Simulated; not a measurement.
# ErO4Bi2Cl, PBE: a self-consistent calculation at fixed positions

Program: an electronic-structure code (development build), plane waves with its own PAW datasets. The cell is strained, with displaced atoms. It was generated, and needn't be a real material.

## Input

Lengths are in Å, energies in eV and positions fractional. Keys for the starting density, mixing and convergence are left out.

```yaml
crystal:
  lattice:
    - [3.952992, -0.009348, 0.004734]
    - [-0.009348, 3.952533, 0.001887]
    - [0.01094, 0.00436, 9.124182]
  atoms:
    - { symbol: Er, position: [0.011647, 0.000992, 0.999265] }
    - { symbol: O, position: [0.503751, 0.008545, 0.838859] }
    - { symbol: O, position: [0.010475, 0.490231, 0.846792] }
    - { symbol: O, position: [0.492677, 0.009838, 0.149772] }
    - { symbol: O, position: [0.998186, 0.499818, 0.154607] }
    - { symbol: Bi, position: [0.498647, 0.496831, 0.723351] }
    - { symbol: Bi, position: [0.497838, 0.497822, 0.27885] }
    - { symbol: Cl, position: [0.999237, 0.995478, 0.492253] }
kpoints:
  mp_grid: { grid: [5, 5, 2], shift: [0.5, 0.5, 0.0] }
magnetization:
  spin_polarized: true
scf:
  occupations: { method: gaussian, width: 0.2953 }
hamiltonian:
  pseudopotentials: { kind: paw }
  xc: pbe
basis:
  ecutwfc: 420
```

## Result

- Free energy: -40235.0506 eV per cell, -5029.3813 eV per atom (its zero depends on the PAW datasets)
- Energy extrapolated to zero smearing: -40235.0466 eV per cell
- Valence electrons: 83
- k-points at the start of the run: 26
- Spin: collinear
- Total spin moment of the cell: about 3.0 μB

Electrons near each atom are the smooth valence density's integral over a sphere (radii in Å: Er 1.40, O 0.95, Bi 1.40, Cl 1.28). The spheres may overlap, only waves up to 11 Å⁻¹ are summed, and the values aren't ionic charges. The spin moments are the program's own, from other spheres that don't overlap.

| Atom | Electrons | Spin moment, μB |
|---|---|---|
| Er 1 | 19.80 | 2.86 |
| O 2 | 5.67 | 0.02 |
| O 3 | 5.66 | 0.03 |
| O 4 | 5.65 | 0.03 |
| O 5 | 5.65 | 0.03 |
| Bi 6 | 12.68 | 0.00 |
| Bi 7 | 12.63 | 0.00 |
| Cl 8 | 6.17 | 0.00 |

Long-wave Fourier components of the smooth valence density, as its integral over the cell times exp(-iG·r), in electrons:

| h k l | d, Å | Re | Im |
|---|---|---|---|
| 0 0 1 | 9.124 | 22.6 | 0.01 |
| 0 0 2 | 4.562 | -5.24 | 0.69 |
| 1 0 0 | 3.953 | 1.77 | -1.81 |
| 0 1 0 | 3.953 | 1.82 | -1.21 |
| 1 0 1 | 3.630 | 15.0 | -1.81 |
| 0 1 1 | 3.628 | 15.2 | -0.61 |
| 0 1 -1 | 3.626 | 14.6 | -0.77 |
| 1 0 -1 | 3.624 | 15.0 | -0.98 |
| 0 0 3 | 3.041 | 1.21 | -1.34 |
| 1 0 2 | 2.991 | 32.7 | -0.23 |
| 0 1 2 | 2.989 | 32.5 | 0.55 |
| 0 1 -2 | 2.986 | 32.1 | 0.51 |
| 1 0 -2 | 2.984 | 32.5 | -1.32 |
| 1 -1 0 | 2.802 | 14.2 | -1.17 |

This state isn't known to be the ground state. An open f shell has many self-consistent states, and a run often ends in a higher one.
